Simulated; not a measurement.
# N6NaVRb2, r2SCAN: a self-consistent calculation at fixed positions

Program: an electronic-structure code (development build), plane waves with its own PAW datasets. The cell is a known structure type with other elements put in, then strained and with its atoms displaced. It was generated, and needn't be a real material.

## Input

Lengths are in Å, energies in eV and positions fractional. Keys for the starting density, mixing and convergence are left out.

```yaml
crystal:
  lattice:
    - [-0.084475, 4.02234, 4.156511]
    - [4.009988, -0.066333, 4.138368]
    - [4.023283, 4.017492, -0.079627]
  atoms:
    - { symbol: "N", position: [0.783224, 0.232927, 0.217965] }
    - { symbol: "N", position: [0.195021, 0.761963, 0.258614] }
    - { symbol: "N", position: [0.249254, 0.794487, 0.747508] }
    - { symbol: "N", position: [0.747317, 0.26147, 0.767149] }
    - { symbol: "N", position: [0.210338, 0.241692, 0.779218] }
    - { symbol: "N", position: [0.748989, 0.790568, 0.199594] }
    - { symbol: Na, position: [0.490334, 0.516309, 0.488453] }
    - { symbol: V, position: [0.978166, 0.013884, 0.991736] }
    - { symbol: Rb, position: [0.237073, 0.259449, 0.243806] }
    - { symbol: Rb, position: [0.756878, 0.75971, 0.752026] }
kpoints:
  mp_grid: { grid: [4, 4, 4], shift: [0.0, 0.0, 0.0] }
magnetization:
  spin_polarized: false
scf:
  occupations: { method: fermi_dirac, width: 0.0219 }
  lower_state_search: "off"
hamiltonian:
  pseudopotentials: { kind: paw }
  xc: r2scan
basis:
  ecutwfc: 500
```

## Result

- Free energy: -13257.1501 eV per cell, -1325.7150 eV per atom (its zero depends on the PAW datasets)
- Energy extrapolated to zero smearing: -13257.1439 eV per cell
- Valence electrons: 70
- k-points at the start of the run: 36
- Spin: not polarised

Electrons near each atom are the smooth valence density's integral over a sphere (radii in Å: N 1.02, Na 1.40, V 1.40, Rb 1.40). The spheres may overlap, only waves up to 11 Å⁻¹ are summed, and the values aren't ionic charges.

| Atom | Electrons |
|---|---|
| N 1 | 4.56 |
| N 2 | 4.45 |
| N 3 | 4.49 |
| N 4 | 4.54 |
| N 5 | 4.46 |
| N 6 | 4.51 |
| Na 7 | 8.92 |
| V 8 | 14.06 |
| Rb 9 | 7.57 |
| Rb 10 | 7.58 |

Long-wave Fourier components of the smooth valence density, as its integral over the cell times exp(-iG·r), in electrons:

| h k l | d, Å | Re | Im |
|---|---|---|---|
| 1 0 0 | 4.774 | 6.73 | 1.29 |
| 0 0 1 | 4.764 | 6.17 | 0.20 |
| 0 1 0 | 4.746 | 5.67 | -0.36 |
| 1 1 1 | 4.644 | 4.82 | 0.85 |
| 1 1 0 | 4.186 | 14.0 | -0.21 |
| 0 1 1 | 4.058 | 14.1 | -1.74 |
| 1 0 1 | 4.052 | 13.7 | 3.28 |
| 1 0 -1 | 2.949 | 16.9 | 3.31 |
| 0 1 -1 | 2.934 | 16.7 | -3.18 |
| 1 -1 0 | 2.893 | 16.2 | 3.48 |
| 2 1 1 | 2.890 | 16.4 | -1.35 |
| 1 2 1 | 2.879 | 16.5 | -0.31 |
| 1 1 2 | 2.842 | 15.9 | 2.92 |
| 1 1 -1 | 2.533 | -2.23 | 0.58 |

This state isn't known to be the ground state.
